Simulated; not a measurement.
# F6K2Re, a composed functional: a self-consistent calculation at fixed positions

Program: an electronic-structure code (development build), plane waves with its own PAW datasets. The cell is a known structure type with other elements put in, at an estimated volume. It was generated, and needn't be a real material.

## Input

Lengths are in Å, energies in eV and positions fractional. Keys for the starting density, mixing and convergence are left out.

```yaml
crystal:
  lattice:
    - [5.77139224, 0.0, 0.0]
    - [-2.88569662, 4.99817499, 0.0]
    - [0.0, 0.0, 4.63661525]
  atoms:
    - { symbol: F, position: [0.1626, 0.8374, 0.226] }
    - { symbol: F, position: [0.1626, 0.3252, 0.226] }
    - { symbol: F, position: [0.6748, 0.8374, 0.226] }
    - { symbol: F, position: [0.8374, 0.1626, 0.774] }
    - { symbol: F, position: [0.3252, 0.1626, 0.774] }
    - { symbol: F, position: [0.8374, 0.6748, 0.774] }
    - { symbol: K, position: [0.3333, 0.6667, 0.7088] }
    - { symbol: K, position: [0.6667, 0.3333, 0.2912] }
    - { symbol: Re, position: [0.0, 0.0, 0.0] }
kpoints:
  mp_grid: { grid: [4, 4, 4], shift: [0.0, 0.0, 0.5] }
magnetization:
  spin_polarized: false
scf:
  occupations: { method: gaussian, width: 0.0165 }
  lower_state_search: "off"
hamiltonian:
  pseudopotentials: { kind: paw }
  xc: { exchange: { rpbe: 0.28, rpw86: 0.72 }, correlation: vwn5 }
basis:
  ecutwfc: 420
```

## Result

- Free energy: -19103.6149 eV per cell, -2122.6239 eV per atom (its zero depends on the PAW datasets)
- Energy extrapolated to zero smearing: -19103.6122 eV per cell
- Valence electrons: 75
- k-points at the start of the run: 20
- Spin: not polarised

Electrons near each atom are the smooth valence density's integral over a sphere (radii in Å: F 0.96, K 1.40, Re 1.40). The spheres may overlap, only waves up to 11 Å⁻¹ are summed, and the values aren't ionic charges.

| Atom | Electrons |
|---|---|
| F 1 | 6.76 |
| F 2 | 6.76 |
| F 3 | 6.76 |
| F 4 | 6.76 |
| F 5 | 6.76 |
| F 6 | 6.76 |
| K 7 | 7.82 |
| K 8 | 7.82 |
| Re 9 | 14.34 |

Long-wave Fourier components of the smooth valence density, as its integral over the cell times exp(-iG·r), in electrons:

| h k l | d, Å | Re | Im |
|---|---|---|---|
| 0 1 0 | 4.998 | 12.2 | 0.00 |
| 1 0 0 | 4.998 | 12.2 | 0.00 |
| 1 -1 0 | 4.998 | 12.2 | 0.00 |
| 0 0 1 | 4.637 | 13.3 | 0.00 |
| 0 1 1 | 3.399 | 11.5 | 0.00 |
| 0 1 -1 | 3.399 | 11.4 | 0.00 |
| 1 0 1 | 3.399 | 11.4 | 0.00 |
| 1 0 -1 | 3.399 | 11.5 | 0.00 |
| 1 -1 1 | 3.399 | 11.5 | 0.00 |
| 1 -1 -1 | 3.399 | 11.4 | 0.00 |
| 1 1 0 | 2.886 | 6.83 | 0.00 |
| 1 -2 0 | 2.886 | 6.83 | 0.00 |
| 2 -1 0 | 2.886 | 6.83 | 0.00 |
| 0 2 0 | 2.499 | -12.3 | 0.00 |

This state isn't known to be the ground state.
